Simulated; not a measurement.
# NiBaNa2O2, r2SCAN: a self-consistent calculation at fixed positions

Program: an electronic-structure code (development build), plane waves with its own PAW datasets. The cell is a known structure type with other elements put in, at an estimated volume. It was generated, and needn't be a real material.

## Input

Lengths are in Å, energies in eV and positions fractional. Keys for the starting density, mixing and convergence are left out.

```yaml
crystal:
  lattice:
    - [0.0, 4.296559, 0.0]
    - [4.296559, 0.0, 0.0]
    - [2.14828, 2.14828, -5.40719]
  atoms:
    - { symbol: Ni, position: [0.0, 0.0, 0.0] }
    - { symbol: Ba, position: [0.581, 0.581, 0.838] }
    - { symbol: Na, position: [0.266, 0.766, 0.468] }
    - { symbol: Na, position: [0.766, 0.266, 0.468] }
    - { symbol: O, position: [0.833, 0.833, 0.334] }
    - { symbol: O, position: [0.159, 0.159, 0.682] }
kpoints:
  mp_grid: { grid: [5, 5, 4], shift: [0.0, 0.0, 0.5] }
magnetization:
  spin_polarized: false
scf:
  occupations: { method: fermi_dirac }
  lower_state_search: "off"
hamiltonian:
  pseudopotentials: { kind: paw }
  xc: r2scan
basis:
  ecutwfc: 500
```

## Result

- Free energy: -15926.3433 eV per cell, -2654.3906 eV per atom (its zero depends on the PAW datasets)
- Energy extrapolated to zero smearing: -15926.3417 eV per cell
- Valence electrons: 58
- k-points at the start of the run: 30
- Spin: not polarised

Electrons near each atom are the smooth valence density's integral over a sphere (radii in Å: Ni 1.38, Ba 1.40, Na 1.40, O 0.95). The spheres may overlap, only waves up to 11 Å⁻¹ are summed, and the values aren't ionic charges.

| Atom | Electrons |
|---|---|
| Ni 1 | 18.56 |
| Ba 2 | 7.40 |
| Na 3 | 8.54 |
| Na 4 | 8.54 |
| O 5 | 5.70 |
| O 6 | 5.71 |

Long-wave Fourier components of the smooth valence density, as its integral over the cell times exp(-iG·r), in electrons:

| h k l | d, Å | Re | Im |
|---|---|---|---|
| 0 0 1 | 5.407 | -0.79 | 2.88 |
| 0 1 0 | 3.993 | 16.3 | 2.72 |
| 0 1 1 | 3.993 | 16.3 | -2.72 |
| 1 0 0 | 3.993 | 16.3 | 2.72 |
| 1 0 1 | 3.993 | 16.3 | -2.72 |
| 1 1 1 | 3.038 | 12.9 | 0.00 |
| 1 -1 0 | 3.038 | 12.9 | 0.00 |
| 0 1 -1 | 2.762 | 4.38 | 2.26 |
| 1 0 -1 | 2.762 | 4.38 | 2.26 |
| 0 1 2 | 2.762 | 4.38 | -2.26 |
| 1 0 2 | 2.762 | 4.38 | -2.26 |
| 0 0 2 | 2.704 | 18.9 | 8.02 |
| 1 1 0 | 2.649 | 22.6 | -5.01 |
| 1 1 2 | 2.649 | 22.6 | 5.01 |

This state isn't known to be the ground state.
